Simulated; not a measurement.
# Sc3Al9, a composed functional: a self-consistent calculation at fixed positions

Program: an electronic-structure code (development build), plane waves with its own PAW datasets. The cell is a slab in vacuum. It was generated, and needn't be a real material.

## Input

Lengths are in Å, energies in eV and positions fractional. Keys for the starting density, mixing and convergence are left out.

```yaml
crystal:
  lattice:
    - [5.934659, 0.0, 0.0]
    - [3.00742, -7.223431, 0.0]
    - [0.0, 0.0, 21.14238551]
  atoms:
    - { symbol: Sc, position: [0.84694, 0.921648, 0.47794633] }
    - { symbol: Al, position: [0.163804, 0.796704, 0.59481111] }
    - { symbol: Al, position: [0.338075, 0.908029, 0.47643937] }
    - { symbol: Al, position: [0.653899, 0.807481, 0.59796401] }
    - { symbol: Sc, position: [0.544173, 0.525869, 0.52911228] }
    - { symbol: Sc, position: [0.144836, 0.298938, 0.42322114] }
    - { symbol: Al, position: [0.446763, 0.178654, 0.54729549] }
    - { symbol: Al, position: [0.63985, 0.307718, 0.41089018] }
    - { symbol: Al, position: [0.99384, 0.200077, 0.54864683] }
    - { symbol: Al, position: [0.05081, 0.524113, 0.53902719] }
    - { symbol: Al, position: [0.249946, 0.655613, 0.40609333] }
    - { symbol: Al, position: [0.687806, 0.650956, 0.402036] }
kpoints:
  mp_grid: { grid: [4, 3, 1], shift: [0.5, 0.0, 0.0] }
magnetization:
  spin_polarized: false
scf:
  occupations: { method: fermi_dirac }
  lower_state_search: "off"
hamiltonian:
  pseudopotentials: { kind: paw }
  xc:
    exchange: { pbe: { weight: 1.0, kappa: 1.025, mu: 0.1096 } }
    correlation: lda
efield:
  axis: 3
  dipole_correction: true
  amplitude: 0.132
basis:
  ecutwfc: 420
```

## Result

- Free energy: -11178.6843 eV per cell, -931.5570 eV per atom (its zero depends on the PAW datasets)
- Energy extrapolated to zero smearing: -11178.5101 eV per cell
- Valence electrons: 60
- k-points at the start of the run: 6
- Spin: not polarised

Electrons near each atom are the smooth valence density's integral over a sphere (radii in Å: Sc 1.40, Al 1.40). The spheres may overlap, only waves up to 11 Å⁻¹ are summed, and the values aren't ionic charges.

| Atom | Electrons |
|---|---|
| Sc 1 | 9.51 |
| Al 2 | 1.88 |
| Al 3 | 2.10 |
| Al 4 | 1.85 |
| Sc 5 | 9.57 |
| Sc 6 | 9.43 |
| Al 7 | 1.99 |
| Al 8 | 1.92 |
| Al 9 | 1.99 |
| Al 10 | 2.05 |
| Al 11 | 1.97 |
| Al 12 | 1.93 |

Long-wave Fourier components of the smooth valence density, as its integral over the cell times exp(-iG·r), in electrons:

| h k l | d, Å | Re | Im |
|---|---|---|---|
| 0 0 1 | 21.142 | -54.2 | -4.13 |
| 0 0 2 | 10.571 | 39.7 | 6.59 |
| 0 1 0 | 7.223 | -4.67 | 0.20 |
| 0 0 3 | 7.048 | -22.6 | -6.66 |
| 0 1 1 | 6.835 | -0.03 | 0.56 |
| 0 1 -1 | 6.835 | 7.78 | -0.98 |
| 0 1 2 | 5.964 | 4.49 | 0.39 |
| 0 1 -2 | 5.964 | -8.23 | 0.73 |
| 1 1 0 | 5.500 | 0.95 | 0.61 |
| 1 0 0 | 5.479 | 0.80 | 1.33 |
| 1 1 1 | 5.323 | -1.23 | 2.29 |
| 1 1 -1 | 5.323 | -1.65 | -4.26 |
| 1 0 1 | 5.304 | -2.41 | -5.04 |
| 1 0 -1 | 5.304 | 1.21 | 1.38 |

This state isn't known to be the ground state.
